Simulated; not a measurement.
# SnHgK2Se4, PBE: a self-consistent calculation at fixed positions

Program: an electronic-structure code (development build), plane waves with its own PAW datasets. The cell is strained, with displaced atoms. It was generated, and needn't be a real material.

## Input

Lengths are in Å, energies in eV and positions fractional. Keys for the starting density, mixing and convergence are left out.

```yaml
crystal:
  lattice:
    - [-4.074232, 4.02976, 3.578901]
    - [4.014582, -4.043532, 3.52564]
    - [4.056163, 4.025463, -3.594889]
  atoms:
    - { symbol: Sn, position: [0.522546, 0.50059, 0.015997] }
    - { symbol: Hg, position: [0.006171, 0.015543, 0.992928] }
    - { symbol: K, position: [0.490551, 0.002824, 0.508541] }
    - { symbol: K, position: [0.008926, 0.533074, 0.509228] }
    - { symbol: Se, position: [0.585025, 0.567338, 0.647397] }
    - { symbol: Se, position: [0.429192, 0.100431, 0.016577] }
    - { symbol: Se, position: [0.895409, 0.904575, 0.318168] }
    - { symbol: Se, position: [0.096039, 0.42029, 0.006213] }
kpoints:
  mp_grid: { grid: [4, 4, 3], shift: [0.5, 0.0, 0.5] }
magnetization:
  spin_polarized: false
scf:
  occupations: { method: fermi_dirac, width: 0.024 }
  lower_state_search: "off"
hamiltonian:
  pseudopotentials: { kind: paw }
  xc: pbe
basis:
  ecutwfc: 420
```

## Result

- Free energy: -44794.6259 eV per cell, -5599.3282 eV per atom (its zero depends on the PAW datasets)
- Energy extrapolated to zero smearing: -44794.6259 eV per cell
- Valence electrons: 116
- k-points at the start of the run: 24
- Spin: not polarised

Electrons near each atom are the smooth valence density's integral over a sphere (radii in Å: Sn 1.40, Hg 1.40, K 1.40, Se 1.40). The spheres may overlap, only waves up to 11 Å⁻¹ are summed, and the values aren't ionic charges.

| Atom | Electrons |
|---|---|
| Sn 1 | 12.30 |
| Hg 2 | 18.69 |
| K 3 | 7.82 |
| K 4 | 7.83 |
| Se 5 | 14.93 |
| Se 6 | 15.09 |
| Se 7 | 15.10 |
| Se 8 | 15.06 |

Long-wave Fourier components of the smooth valence density, as its integral over the cell times exp(-iG·r), in electrons:

| h k l | d, Å | Re | Im |
|---|---|---|---|
| 1 -1 0 | 5.714 | 29.5 | -2.81 |
| 0 0 1 | 5.688 | 28.1 | -3.15 |
| 1 0 -1 | 5.378 | 6.04 | -3.07 |
| 0 1 -1 | 5.338 | 5.84 | -5.06 |
| 1 0 0 | 5.317 | 3.65 | 1.86 |
| 0 1 0 | 5.288 | 3.49 | -1.58 |
| 1 -1 -1 | 4.035 | 11.6 | 3.34 |
| 1 -1 1 | 4.028 | 13.6 | 0.14 |
| 1 1 -1 | 3.552 | -13.9 | -2.81 |
| 2 -1 -1 | 3.239 | 5.87 | 31.7 |
| 1 0 -2 | 3.234 | 1.88 | -37.9 |
| 2 -1 0 | 3.224 | 6.60 | 39.8 |
| 0 1 -2 | 3.224 | 2.54 | -36.7 |
| 1 -2 1 | 3.213 | 4.24 | -32.5 |

This state isn't known to be the ground state.
